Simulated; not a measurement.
# IrO3K, r2SCAN: a self-consistent calculation at fixed positions

Program: an electronic-structure code (development build), plane waves with its own PAW datasets. The cell is a known structure type with other elements put in, at an estimated volume. It was generated, and needn't be a real material.

## Input

Lengths are in Å, energies in eV and positions fractional. Keys for the starting density, mixing and convergence are left out.

```yaml
crystal:
  lattice:
    - [3.85540079, 0.0, 0.0]
    - [0.0, 3.85540079, 0.0]
    - [0.0, 0.0, 3.85540079]
  atoms:
    - { symbol: Ir, position: [0.0, 0.0, 0.0], spin: 4.0 }
    - { symbol: O, position: [0.5, 0.0, 0.0] }
    - { symbol: O, position: [0.0, 0.5, 0.0] }
    - { symbol: O, position: [0.0, 0.0, 0.5] }
    - { symbol: K, position: [0.5, 0.5, 0.5] }
kpoints:
  mp_grid: { grid: [5, 5, 5], shift: [0.0, 0.0, 0.0] }
magnetization:
  spin_polarized: true
scf:
  occupations: { method: fermi_dirac, width: 0.0786 }
hamiltonian:
  pseudopotentials: { kind: paw }
  xc: r2scan
basis:
  ecutwfc: 500
```

## Result

- Free energy: -15194.4249 eV per cell, -3038.8850 eV per atom (its zero depends on the PAW datasets)
- Energy extrapolated to zero smearing: -15194.4123 eV per cell
- Valence electrons: 44
- k-points at the start of the run: 10
- Spin: collinear
- Total spin moment of the cell: about 1.8 μB

Electrons near each atom are the smooth valence density's integral over a sphere (radii in Å: Ir 1.40, O 0.95, K 1.40). The spheres may overlap, only waves up to 11 Å⁻¹ are summed, and the values aren't ionic charges. The spin moments are the program's own, from other spheres that don't overlap.

| Atom | Electrons | Spin moment, μB |
|---|---|---|
| Ir 1 | 16.80 | 0.75 |
| O 2 | 5.80 | 0.24 |
| O 3 | 5.80 | 0.24 |
| O 4 | 5.80 | 0.24 |
| K 5 | 7.97 | 0.00 |

Long-wave Fourier components of the smooth valence density, as its integral over the cell times exp(-iG·r), in electrons:

| h k l | d, Å | Re | Im |
|---|---|---|---|
| 0 0 1 | 3.855 | 10.7 | 0.00 |
| 0 1 0 | 3.855 | 10.7 | 0.00 |
| 1 0 0 | 3.855 | 10.7 | 0.00 |
| 0 1 1 | 2.726 | 9.16 | 0.00 |
| 0 1 -1 | 2.726 | 9.16 | 0.00 |
| 1 0 1 | 2.726 | 9.16 | 0.00 |
| 1 0 -1 | 2.726 | 9.16 | 0.00 |
| 1 1 0 | 2.726 | 9.16 | 0.00 |
| 1 -1 0 | 2.726 | 9.16 | 0.00 |
| 1 1 1 | 2.226 | -7.10 | 0.00 |
| 1 1 -1 | 2.226 | -7.10 | 0.00 |
| 1 -1 1 | 2.226 | -7.10 | 0.00 |
| 1 -1 -1 | 2.226 | -7.10 | 0.00 |
| 0 0 2 | 1.928 | 16.6 | 0.00 |

This state isn't known to be the ground state.
